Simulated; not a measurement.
# La4Bi2, r2SCAN: a self-consistent calculation at fixed positions

Program: an electronic-structure code (development build), plane waves with its own PAW datasets. The cell is a known structure type with other elements put in, at an estimated volume. It was generated, and needn't be a real material.

## Input

Lengths are in Å, energies in eV and positions fractional. Keys for the starting density, mixing and convergence are left out.

```yaml
crystal:
  lattice:
    - [5.692407, 0.0, 0.0]
    - [-2.846204, 4.929773, 0.0]
    - [0.0, 0.0, 7.197662]
  atoms:
    - { symbol: La, position: [0.3333, 0.6667, 0.75] }
    - { symbol: La, position: [0.6666, 0.3333, 0.25] }
    - { symbol: Bi, position: [0.3333, 0.6667, 0.25] }
    - { symbol: Bi, position: [0.6666, 0.3333, 0.75] }
    - { symbol: La, position: [0.0, 0.0, 0.0] }
    - { symbol: La, position: [0.0, 0.0, 0.5] }
kpoints:
  mp_grid: { grid: [4, 4, 3], shift: [0.0, 0.0, 0.0] }
magnetization:
  spin_polarized: false
scf:
  occupations: { method: cold, width: 0.1097 }
  lower_state_search: "off"
hamiltonian:
  pseudopotentials: { kind: paw }
  xc: r2scan
basis:
  ecutwfc: 500
```

## Result

- Free energy: -49885.2949 eV per cell, -8314.2158 eV per atom (its zero depends on the PAW datasets)
- Energy extrapolated to zero smearing: -49885.2959 eV per cell
- Valence electrons: 74
- k-points at the start of the run: 14
- Spin: not polarised

Electrons near each atom are the smooth valence density's integral over a sphere (radii in Å: La 1.40, Bi 1.40). The spheres may overlap, only waves up to 11 Å⁻¹ are summed, and the values aren't ionic charges.

| Atom | Electrons |
|---|---|
| La 1 | 8.24 |
| La 2 | 8.24 |
| Bi 3 | 12.98 |
| Bi 4 | 12.98 |
| La 5 | 8.26 |
| La 6 | 8.26 |

Long-wave Fourier components of the smooth valence density, as its integral over the cell times exp(-iG·r), in electrons:

| h k l | d, Å | Re | Im |
|---|---|---|---|
| 0 1 0 | 4.930 | -4.34 | 0.00 |
| 1 0 0 | 4.930 | -4.34 | -0.01 |
| 1 -1 0 | 4.930 | -4.34 | -0.01 |
| 0 1 1 | 4.067 | 7.58 | 0.00 |
| 0 1 -1 | 4.067 | -7.58 | 0.00 |
| 1 0 1 | 4.067 | -7.58 | 0.00 |
| 1 0 -1 | 4.067 | 7.58 | 0.00 |
| 1 -1 1 | 4.067 | 7.58 | 0.00 |
| 1 -1 -1 | 4.067 | -7.58 | 0.00 |
| 0 0 2 | 3.599 | -19.3 | 0.00 |
| 0 1 2 | 2.907 | 18.7 | 0.00 |
| 0 1 -2 | 2.907 | 18.7 | 0.00 |
| 1 0 2 | 2.907 | 18.7 | 0.00 |
| 1 0 -2 | 2.907 | 18.7 | 0.00 |

This state isn't known to be the ground state.
